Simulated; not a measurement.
# Zr2Br2, a composed functional: a self-consistent calculation at fixed positions

Program: an electronic-structure code (development build), plane waves with its own PAW datasets. The cell is a known structure type with other elements put in, at an estimated volume, with no exact symmetry. It was generated, and needn't be a real material.

## Input

Lengths are in Å, energies in eV and positions fractional. Keys for the starting density, mixing and convergence are left out.

```yaml
crystal:
  lattice:
    - [3.53875963, 0.10591466, 0.11547207]
    - [-1.6776547, 2.86007619, -0.1083159]
    - [-1.43037031, 0.76205128, 9.78343334]
  atoms:
    - { symbol: Zr, position: [0.103338, 0.721244, 0.618963] }
    - { symbol: Zr, position: [0.766991, 0.189192, 0.347986] }
    - { symbol: Br, position: [0.44405, 0.741597, 0.166711] }
    - { symbol: Br, position: [0.692586, 0.423289, 0.84557] }
kpoints:
  mp_grid: { grid: [4, 4, 1], shift: [0, 0, 0] }
magnetization:
  spin_polarized: false
scf:
  occupations: { method: fermi_dirac }
hamiltonian:
  pseudopotentials: { kind: paw }
  xc:
    exchange: pbe
    correlation: pbe
    exx: { coeff: 0.192, omega: 0.131 }
basis:
  ecutwfc: 420
```

## Result

The hybrid ran on the mesh above. Its free energy and density were then corrected to a 6×6×2 mesh, by adding the change that a PBE run showed between the two meshes.

- Free energy: -13942.5819 eV per cell, -3485.6455 eV per atom (its zero depends on the PAW datasets)
- Valence electrons: 38
- k-points at the start of the run: 10
- Spin: not polarised

Electrons near each atom are the smooth valence density's integral over a sphere (radii in Å: Zr 1.40, Br 1.40). The spheres may overlap, only waves up to 11 Å⁻¹ are summed, and the values aren't ionic charges.

| Atom | Electrons |
|---|---|
| Zr 1 | 9.79 |
| Zr 2 | 10.08 |
| Br 3 | 6.37 |
| Br 4 | 6.13 |

Long-wave Fourier components of the smooth valence density, as its integral over the cell times exp(-iG·r), in electrons:

| h k l | d, Å | Re | Im |
|---|---|---|---|
| 0 0 1 | 9.838 | -7.71 | -1.75 |
| 0 0 2 | 4.919 | -6.38 | 0.06 |
| 0 0 3 | 3.279 | 3.51 | 4.09 |
| 1 0 0 | 3.100 | 1.60 | 4.28 |
| 1 0 -1 | 3.015 | -9.74 | -3.96 |
| 1 -1 0 | 2.920 | -10.2 | -1.23 |
| 0 1 0 | 2.904 | -1.30 | 1.79 |
| 1 0 1 | 2.901 | -1.51 | 4.14 |
| 1 -1 -1 | 2.900 | -3.78 | -0.65 |
| 0 1 1 | 2.833 | -6.32 | -4.52 |
| 0 1 -1 | 2.739 | 2.64 | 3.52 |
| 1 -1 1 | 2.708 | 13.0 | 2.47 |
| 1 0 -2 | 2.705 | 12.0 | 0.02 |
| 1 -1 -2 | 2.662 | 3.33 | -1.11 |

This state isn't known to be the ground state.
